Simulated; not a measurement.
# F12Bi2Ag, PBE: a self-consistent calculation at fixed positions

Program: an electronic-structure code (development build), plane waves with its own PAW datasets. The cell matches entry 4331385 of the Crystallography Open Database, at 1.045 times its volume per atom.

## Input

Lengths are in Å, energies in eV and positions fractional. Keys for the starting density, mixing and convergence are left out.

```yaml
crystal:
  lattice:
    - [5.29457, 0.0, 0.0]
    - [2.385225, 5.133826, 0.0]
    - [0.169278, 2.325989, 8.759977]
  atoms:
    - { symbol: F, position: [0.323, 0.245, 0.223] }
    - { symbol: F, position: [0.677, 0.755, 0.777] }
    - { symbol: F, position: [0.134, 0.789, 0.286] }
    - { symbol: F, position: [0.866, 0.211, 0.714] }
    - { symbol: F, position: [0.682, 0.764, 0.126] }
    - { symbol: F, position: [0.318, 0.236, 0.874] }
    - { symbol: F, position: [0.771, 0.237, 0.37] }
    - { symbol: F, position: [0.229, 0.763, 0.63] }
    - { symbol: Bi, position: [0.7261, 0.01872, 0.22639] }
    - { symbol: Bi, position: [0.2739, 0.98128, 0.77361] }
    - { symbol: F, position: [0.684, 0.773, 0.427] }
    - { symbol: F, position: [0.316, 0.227, 0.573] }
    - { symbol: F, position: [0.8, 0.25, 0.048] }
    - { symbol: F, position: [0.2, 0.75, 0.952] }
    - { symbol: Ag, position: [0.5, 0.5, 0.5] }
kpoints:
  mp_grid: { grid: [4, 4, 2], shift: [0.0, 0.0, 0.5] }
magnetization:
  spin_polarized: false
scf:
  occupations: { method: fermi_dirac }
  lower_state_search: "off"
hamiltonian:
  pseudopotentials: { kind: paw }
  xc: pbe
basis:
  ecutwfc: 420
```

## Result

- Free energy: -42075.6279 eV per cell, -2805.0419 eV per atom (its zero depends on the PAW datasets)
- Energy extrapolated to zero smearing: -42075.5619 eV per cell
- Valence electrons: 133
- k-points at the start of the run: 16
- Spin: not polarised

Electrons near each atom are the smooth valence density's integral over a sphere (radii in Å: F 0.96, Bi 1.40, Ag 1.40). The spheres may overlap, only waves up to 11 Å⁻¹ are summed, and the values aren't ionic charges.

| Atom | Electrons |
|---|---|
| F 1 | 6.67 |
| F 2 | 6.67 |
| F 3 | 6.69 |
| F 4 | 6.69 |
| F 5 | 6.67 |
| F 6 | 6.67 |
| F 7 | 6.68 |
| F 8 | 6.68 |
| Bi 9 | 13.30 |
| Bi 10 | 13.30 |
| F 11 | 6.69 |
| F 12 | 6.69 |
| F 13 | 6.66 |
| F 14 | 6.66 |
| Ag 15 | 17.80 |

Long-wave Fourier components of the smooth valence density, as the integral over the cell of the density times exp(-iG·r), in electrons:

| h k l | d, Å | Re | Im |
|---|---|---|---|
| 0 0 1 | 8.760 | -13.4 | 0.00 |
| 0 1 0 | 4.962 | 13.6 | 0.00 |
| 0 1 1 | 4.889 | 15.2 | 0.00 |
| 1 0 0 | 4.780 | -20.8 | 0.00 |
| 1 1 0 | 4.557 | 14.8 | 0.00 |
| 0 0 2 | 4.380 | -10.7 | 0.00 |
| 1 0 -1 | 4.372 | -10.3 | 0.00 |
| 1 1 1 | 4.309 | 10.6 | 0.00 |
| 1 0 1 | 4.040 | 39.4 | 0.00 |
| 0 1 -1 | 3.909 | 16.3 | 0.00 |
| 1 1 -1 | 3.821 | -36.7 | 0.00 |
| 0 1 2 | 3.804 | -36.2 | 0.00 |
| 1 1 2 | 3.417 | 17.9 | 0.00 |
| 1 0 -2 | 3.392 | -15.3 | 0.00 |

This state isn't known to be the ground state.
